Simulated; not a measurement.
# S4InCr, PBE0: a self-consistent calculation at fixed positions

Program: an electronic-structure code (development build), plane waves with its own PAW datasets. The cell is a known structure type with other elements put in, at an estimated volume. It was generated, and needn't be a real material.

## Input

Lengths are in Å, energies in eV and positions fractional. Keys for the starting density, mixing and convergence are left out.

```yaml
crystal:
  lattice:
    - [0.0, 5.53880869, 0.0]
    - [5.53880869, 0.0, 0.0]
    - [2.76940435, 2.76940435, -4.46118817]
  atoms:
    - { symbol: S, position: [0.3691, 0.4359, 0.7396], spin: 0.0 }
    - { symbol: S, position: [0.5641, 0.1087, 0.2604], spin: 0.0 }
    - { symbol: S, position: [0.8913, 0.8245, 0.7396], spin: 0.0 }
    - { symbol: S, position: [0.1755, 0.6309, 0.2604], spin: 0.0 }
    - { symbol: In, position: [0.0, 0.0, 0.0], spin: 0.0 }
    - { symbol: Cr, position: [0.25, 0.75, 0.5], spin: 3.0 }
kpoints:
  mp_grid: { grid: [4, 4, 4], shift: [0, 0, 0] }
magnetization:
  spin_polarized: true
scf:
  occupations: { method: fermi_dirac }
hamiltonian:
  pseudopotentials: { kind: paw }
  xc: pbe0
basis:
  ecutwfc: 420
```

## Result

- Free energy: -12589.8689 eV per cell, -2098.3115 eV per atom (its zero depends on the PAW datasets)
- Energy extrapolated to zero smearing: -12589.8689 eV per cell
- Valence electrons: 51
- k-points at the start of the run: 14
- Spin: collinear
- Total spin moment of the cell: about 1.0 μB

Electrons near each atom are the smooth valence density's integral over a sphere (radii in Å: S 1.32, In 1.40, Cr 1.40). The spheres may overlap, only waves up to 11 Å⁻¹ are summed, and the values aren't ionic charges. The spin moments are the program's own, from other spheres that don't overlap.

| Atom | Electrons | Spin moment, μB |
|---|---|---|
| S 1 | 5.51 | -0.03 |
| S 2 | 5.51 | -0.03 |
| S 3 | 5.51 | -0.03 |
| S 4 | 5.51 | -0.03 |
| In 5 | 11.56 | 0.03 |
| Cr 6 | 14.82 | 0.96 |

Long-wave Fourier components of the smooth valence density, as its integral over the cell times exp(-iG·r), in electrons:

| h k l | d, Å | Re | Im |
|---|---|---|---|
| 0 1 1 | 4.706 | 8.33 | -14.2 |
| 1 0 1 | 4.706 | 8.33 | 14.2 |
| 0 1 0 | 4.706 | 8.33 | 14.2 |
| 1 0 0 | 4.706 | 8.33 | -14.2 |
| 0 0 1 | 4.461 | -2.75 | 0.00 |
| 1 1 1 | 3.917 | -2.09 | 0.00 |
| 1 -1 0 | 3.917 | -2.09 | 0.00 |
| 1 1 0 | 2.943 | 16.6 | 9.51 |
| 1 1 2 | 2.943 | 16.6 | -9.51 |
| 1 -1 1 | 2.943 | 16.6 | 9.51 |
| 1 -1 -1 | 2.943 | 16.6 | -9.51 |
| 0 2 1 | 2.769 | 7.95 | 0.00 |
| 2 0 1 | 2.769 | 7.95 | 0.00 |
| 0 1 2 | 2.620 | 7.47 | 7.34 |

This state isn't known to be the ground state. A hybrid can settle in a wrong state on a partly filled d or f shell, so these values are doubtful.
